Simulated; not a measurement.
# Ba2Cd2Ge2F2, r2SCAN: a self-consistent calculation at fixed positions

Program: an electronic-structure code (development build), plane waves with its own PAW datasets. The cell is a known structure type with other elements put in, at an estimated volume. It was generated, and needn't be a real material.

## Input

Lengths are in Å, energies in eV and positions fractional. Keys for the starting density, mixing and convergence are left out.

```yaml
crystal:
  lattice:
    - [4.396099, 0.0, 0.0]
    - [0.0, 4.396099, 0.0]
    - [0.0, 0.0, 9.350542]
  atoms:
    - { symbol: Ba, position: [0.25, 0.25, 0.35865] }
    - { symbol: Ba, position: [0.75, 0.75, 0.64135] }
    - { symbol: Cd, position: [0.25, 0.75, 0.0] }
    - { symbol: Cd, position: [0.75, 0.25, 0.0] }
    - { symbol: Ge, position: [0.25, 0.25, 0.81486] }
    - { symbol: Ge, position: [0.75, 0.75, 0.18514] }
    - { symbol: F, position: [0.25, 0.75, 0.5] }
    - { symbol: F, position: [0.75, 0.25, 0.5] }
kpoints:
  mp_grid: { grid: [4, 4, 2], shift: [0.5, 0.5, 0.5] }
magnetization:
  spin_polarized: false
scf:
  occupations: { method: fermi_dirac }
  lower_state_search: "off"
hamiltonian:
  pseudopotentials: { kind: paw }
  xc: r2scan
basis:
  ecutwfc: 500
```

## Result

- Free energy: -38698.5808 eV per cell, -4837.3226 eV per atom (its zero depends on the PAW datasets)
- Energy extrapolated to zero smearing: -38698.5170 eV per cell
- Valence electrons: 102
- k-points at the start of the run: 3
- Spin: not polarised

Electrons near each atom are the smooth valence density's integral over a sphere (radii in Å: Ba 1.40, Cd 1.40, Ge 1.40, F 0.96). The spheres may overlap, only waves up to 11 Å⁻¹ are summed, and the values aren't ionic charges.

| Atom | Electrons |
|---|---|
| Ba 1 | 7.39 |
| Ba 2 | 7.39 |
| Cd 3 | 18.75 |
| Cd 4 | 18.75 |
| Ge 5 | 12.87 |
| Ge 6 | 12.87 |
| F 7 | 6.76 |
| F 8 | 6.76 |

Long-wave Fourier components of the smooth valence density, as its integral over the cell times exp(-iG·r), in electrons:

| h k l | d, Å | Re | Im |
|---|---|---|---|
| 0 0 1 | 9.351 | 24.0 | 0.00 |
| 0 0 2 | 4.675 | 27.5 | 0.00 |
| 0 1 1 | 3.978 | 12.5 | 0.00 |
| 0 1 -1 | 3.978 | -12.5 | 0.00 |
| 1 0 1 | 3.978 | 12.5 | 0.00 |
| 1 0 -1 | 3.978 | -12.5 | 0.00 |
| 0 1 2 | 3.203 | 22.1 | 0.00 |
| 0 1 -2 | 3.203 | -22.1 | 0.00 |
| 1 0 2 | 3.203 | 22.1 | 0.00 |
| 1 0 -2 | 3.203 | -22.1 | 0.00 |
| 0 0 3 | 3.117 | 4.31 | 0.00 |
| 1 1 0 | 3.108 | 11.8 | 0.00 |
| 1 -1 0 | 3.108 | -11.8 | 0.00 |
| 1 1 1 | 2.950 | 12.3 | 0.00 |

This state isn't known to be the ground state.
